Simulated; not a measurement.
# Al2N6Ti8, PBE: a self-consistent calculation at fixed positions

Program: an electronic-structure code (development build), plane waves with its own PAW datasets. The cell is strained, with displaced atoms. It was generated, and needn't be a real material.

## Input

Lengths are in Å, energies in eV and positions fractional. Keys for the starting density, mixing and convergence are left out.

```yaml
crystal:
  lattice:
    - [1.397259, 2.594705, 0.016273]
    - [-1.462957, 2.632636, -0.037078]
    - [0.41732, -0.09396, 22.494028]
  atoms:
    - { symbol: Al, position: [0.327953, 0.351122, 0.248878] }
    - { symbol: Al, position: [0.658237, 0.672581, 0.746125] }
    - { symbol: "N", position: [0.976826, 0.014078, 0.999673] }
    - { symbol: "N", position: [0.99473, 0.025766, 0.500682] }
    - { symbol: Ti, position: [0.002238, 0.0006, 0.152053] }
    - { symbol: Ti, position: [0.995275, 0.994028, 0.657844] }
    - { symbol: Ti, position: [0.011362, 0.003721, 0.3438] }
    - { symbol: Ti, position: [0.988364, 0.980499, 0.845074] }
    - { symbol: Ti, position: [0.302736, 0.319084, 0.055158] }
    - { symbol: Ti, position: [0.641029, 0.662625, 0.55428] }
    - { symbol: Ti, position: [0.368872, 0.331666, 0.447993] }
    - { symbol: Ti, position: [0.661163, 0.67893, 0.9446] }
    - { symbol: "N", position: [0.682399, 0.657203, 0.103819] }
    - { symbol: "N", position: [0.306658, 0.3561, 0.607687] }
    - { symbol: "N", position: [0.635224, 0.688715, 0.395075] }
    - { symbol: "N", position: [0.33709, 0.314184, 0.892025] }
kpoints:
  mp_grid: { grid: [7, 7, 1], shift: [0.5, 0.5, 0.0] }
magnetization:
  spin_polarized: false
scf:
  occupations: { method: fermi_dirac }
  lower_state_search: "off"
hamiltonian:
  pseudopotentials: { kind: paw }
  xc: pbe
basis:
  ecutwfc: 420
```

## Result

- Free energy: -23397.7952 eV per cell, -1462.3622 eV per atom (its zero depends on the PAW datasets)
- Energy extrapolated to zero smearing: -23397.7258 eV per cell
- Valence electrons: 132
- k-points at the start of the run: 25
- Spin: not polarised

Electrons near each atom are the smooth valence density's integral over a sphere (radii in Å: Al 1.40, N 1.02, Ti 1.40). The spheres may overlap, only waves up to 11 Å⁻¹ are summed, and the values aren't ionic charges.

| Atom | Electrons |
|---|---|
| Al 1 | 2.32 |
| Al 2 | 2.39 |
| N 3 | 5.08 |
| N 4 | 5.15 |
| Ti 5 | 11.73 |
| Ti 6 | 11.72 |
| Ti 7 | 11.61 |
| Ti 8 | 11.77 |
| Ti 9 | 12.16 |
| Ti 10 | 11.97 |
| Ti 11 | 12.00 |
| Ti 12 | 11.92 |
| N 13 | 5.25 |
| N 14 | 5.14 |
| N 15 | 5.14 |
| N 16 | 5.20 |

Long-wave Fourier components of the smooth valence density, as its integral over the cell times exp(-iG·r), in electrons:

| h k l | d, Å | Re | Im |
|---|---|---|---|
| 0 0 1 | 22.482 | 0.30 | 0.57 |
| 0 0 2 | 11.241 | 27.5 | -0.46 |
| 0 0 3 | 7.494 | -0.23 | -0.80 |
| 0 0 4 | 5.620 | -24.2 | -0.31 |
| 0 0 5 | 4.496 | -3.45 | -0.65 |
| 0 0 6 | 3.747 | 11.1 | 0.19 |
| 0 0 7 | 3.212 | 0.22 | 0.84 |
| 0 0 8 | 2.810 | -9.35 | 0.95 |
| 1 1 0 | 2.613 | 13.0 | -0.41 |
| 1 1 -1 | 2.598 | -3.48 | 0.26 |
| 1 1 1 | 2.593 | -4.40 | 0.40 |
| 1 1 -2 | 2.549 | -12.7 | -2.21 |
| 1 1 2 | 2.541 | -15.2 | -0.64 |
| 0 1 0 | 2.535 | 13.3 | 0.12 |

This state isn't known to be the ground state.
